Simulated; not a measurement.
# Cl8B8, PBE: a self-consistent calculation at fixed positions

Program: an electronic-structure code (development build), plane waves with its own PAW datasets. The cell is a crystal's, with a point defect. It was generated, and needn't be a real material. It carries a charge of -1 e.

## Input

Lengths are in Å, energies in eV and positions fractional. Keys for the starting density, mixing and convergence are left out.

```yaml
crystal:
  lattice:
    - [8.033715, -0.007214, 0.032504]
    - [-0.007214, 8.030525, -0.000986]
    - [0.021897, -0.000664, 5.394435]
  atoms:
    - { symbol: Cl, position: [0.999559, 0.285589, 0.157042] }
    - { symbol: Cl, position: [0.224806, 0.500705, 0.693622] }
    - { symbol: Cl, position: [0.989206, 0.717873, 0.178354] }
    - { symbol: Cl, position: [0.781362, 0.510947, 0.689908] }
    - { symbol: B, position: [0.497001, 0.239729, 0.309492] }
    - { symbol: Cl, position: [0.716128, 0.000181, 0.754044] }
    - { symbol: Cl, position: [0.499376, 0.796547, 0.321956] }
    - { symbol: Cl, position: [0.267797, 0.015839, 0.833259] }
    - { symbol: B, position: [0.972678, 0.103866, 0.364559] }
    - { symbol: B, position: [0.389029, 0.474034, 0.884221] }
    - { symbol: B, position: [0.010061, 0.88057, 0.366387] }
    - { symbol: B, position: [0.61545, 0.49909, 0.896738] }
    - { symbol: B, position: [0.506968, 0.384609, 0.09737] }
    - { symbol: B, position: [0.913444, 0.012175, 0.573875] }
    - { symbol: B, position: [0.489055, 0.608666, 0.134802] }
    - { symbol: Cl, position: [0.114403, 0.005566, 0.595567] }
kpoints:
  mp_grid: { grid: [3, 3, 4], shift: [0.5, 0.5, 0.0] }
magnetization:
  spin_polarized: false
scf:
  occupations: { method: fermi_dirac }
  lower_state_search: "off"
hamiltonian:
  pseudopotentials: { kind: paw }
  xc: pbe
total_charge: -1
basis:
  ecutwfc: 420
```

## Result

- Free energy: -9869.4444 eV per cell, -616.8403 eV per atom (its zero depends on the PAW datasets)
- Energy extrapolated to zero smearing: -9869.2672 eV per cell
- Valence electrons: 81
- k-points at the start of the run: 19
- Spin: not polarised

Electrons near each atom are the smooth valence density's integral over a sphere (radii in Å: Cl 1.28, B 1.15). The spheres may overlap, only waves up to 11 Å⁻¹ are summed, and the values aren't ionic charges.

| Atom | Electrons |
|---|---|
| Cl 1 | 6.28 |
| Cl 2 | 6.40 |
| Cl 3 | 6.43 |
| Cl 4 | 6.36 |
| B 5 | 2.38 |
| Cl 6 | 6.28 |
| Cl 7 | 6.27 |
| Cl 8 | 6.65 |
| B 9 | 3.62 |
| B 10 | 3.33 |
| B 11 | 3.67 |
| B 12 | 3.30 |
| B 13 | 3.46 |
| B 14 | 4.20 |
| B 15 | 2.95 |
| Cl 16 | 7.56 |

Long-wave Fourier components of the smooth valence density, as the integral over the cell of the density times exp(-iG·r), in electrons:

| h k l | d, Å | Re | Im |
|---|---|---|---|
| 1 0 0 | 8.034 | 6.65 | -2.05 |
| 0 1 0 | 8.030 | 3.06 | 2.40 |
| 1 -1 0 | 5.685 | 10.1 | 0.41 |
| 1 1 0 | 5.674 | 7.86 | -4.95 |
| 0 0 1 | 5.394 | -1.56 | 4.52 |
| 1 0 1 | 4.495 | -4.77 | -2.59 |
| 0 1 -1 | 4.478 | -12.8 | -3.94 |
| 0 1 1 | 4.477 | -5.62 | -1.40 |
| 1 0 -1 | 4.462 | -7.03 | 1.04 |
| 2 0 0 | 4.017 | 7.72 | -1.99 |
| 0 2 0 | 4.015 | 15.7 | 1.09 |
| 1 -1 1 | 3.925 | 1.32 | -0.92 |
| 1 1 1 | 3.921 | -3.85 | 0.08 |
| 1 -1 -1 | 3.901 | -4.12 | -3.20 |

This state isn't known to be the ground state.
